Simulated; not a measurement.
# SeO4Cr, a composed functional: a self-consistent calculation at fixed positions

Program: an electronic-structure code (development build), plane waves with its own PAW datasets. The cell is a known structure type with other elements put in, at an estimated volume. It was generated, and needn't be a real material.

## Input

Lengths are in Å, energies in eV and positions fractional. Keys for the starting density, mixing and convergence are left out.

```yaml
crystal:
  lattice:
    - [0.0, 3.68155417, 3.68155417]
    - [3.68155417, 0.0, 3.68155417]
    - [3.68155417, 3.68155417, 0.0]
  atoms:
    - { symbol: Se, position: [0.0, 0.0, 0.0], spin: 0.0 }
    - { symbol: O, position: [0.88, 0.88, 0.88], spin: 0.0 }
    - { symbol: O, position: [0.88, 0.88, 0.36], spin: 0.0 }
    - { symbol: O, position: [0.36, 0.88, 0.88], spin: 0.0 }
    - { symbol: O, position: [0.88, 0.36, 0.88], spin: 0.0 }
    - { symbol: Cr, position: [0.75, 0.75, 0.75], spin: 3.0 }
kpoints:
  mp_grid: { grid: [4, 4, 4], shift: [0, 0, 0] }
magnetization:
  spin_polarized: true
scf:
  occupations: { method: gaussian, width: 0.0271 }
hamiltonian:
  pseudopotentials: { kind: paw }
  xc:
    exchange: pbe
    correlation: pbe
    exx: { coeff: 0.447, omega: 0.325 }
basis:
  ecutwfc: 420
```

## Result

- Free energy: -11105.9250 eV per cell, -1850.9875 eV per atom (its zero depends on the PAW datasets)
- Energy extrapolated to zero smearing: -11105.9250 eV per cell
- Valence electrons: 54
- k-points at the start of the run: 8
- Spin: collinear
- Total spin moment of the cell: about 4.0 μB

Electrons near each atom are the smooth valence density's integral over a sphere (radii in Å: Se 1.40, O 0.95, Cr 1.40). The spheres may overlap, only waves up to 11 Å⁻¹ are summed, and the values aren't ionic charges. The spin moments are the program's own, from other spheres that don't overlap.

| Atom | Electrons | Spin moment, μB |
|---|---|---|
| Se 1 | 20.42 | 0.04 |
| O 2 | 6.26 | 0.04 |
| O 3 | 6.26 | 0.04 |
| O 4 | 6.26 | 0.04 |
| O 5 | 6.26 | 0.04 |
| Cr 6 | 16.76 | 2.51 |

Long-wave Fourier components of the smooth valence density, as its integral over the cell times exp(-iG·r), in electrons:

| h k l | d, Å | Re | Im |
|---|---|---|---|
| 0 0 1 | 4.251 | 20.6 | 18.0 |
| 0 1 0 | 4.251 | 20.6 | 18.0 |
| 1 0 0 | 4.251 | 20.6 | 18.0 |
| 1 1 1 | 4.251 | 20.6 | -18.0 |
| 0 1 1 | 3.682 | 2.50 | 0.00 |
| 1 0 1 | 3.682 | 2.45 | 0.00 |
| 1 1 0 | 3.682 | 2.45 | 0.00 |
| 1 2 1 | 2.603 | 18.1 | 0.00 |
| 2 1 1 | 2.603 | 18.2 | 0.00 |
| 0 1 -1 | 2.603 | 18.2 | 0.00 |
| 1 0 -1 | 2.603 | 18.1 | 0.00 |
| 1 1 2 | 2.603 | 18.1 | 0.00 |
| 1 -1 0 | 2.603 | 18.1 | 0.00 |
| 0 1 2 | 2.220 | 3.70 | -2.29 |

This state isn't known to be the ground state.
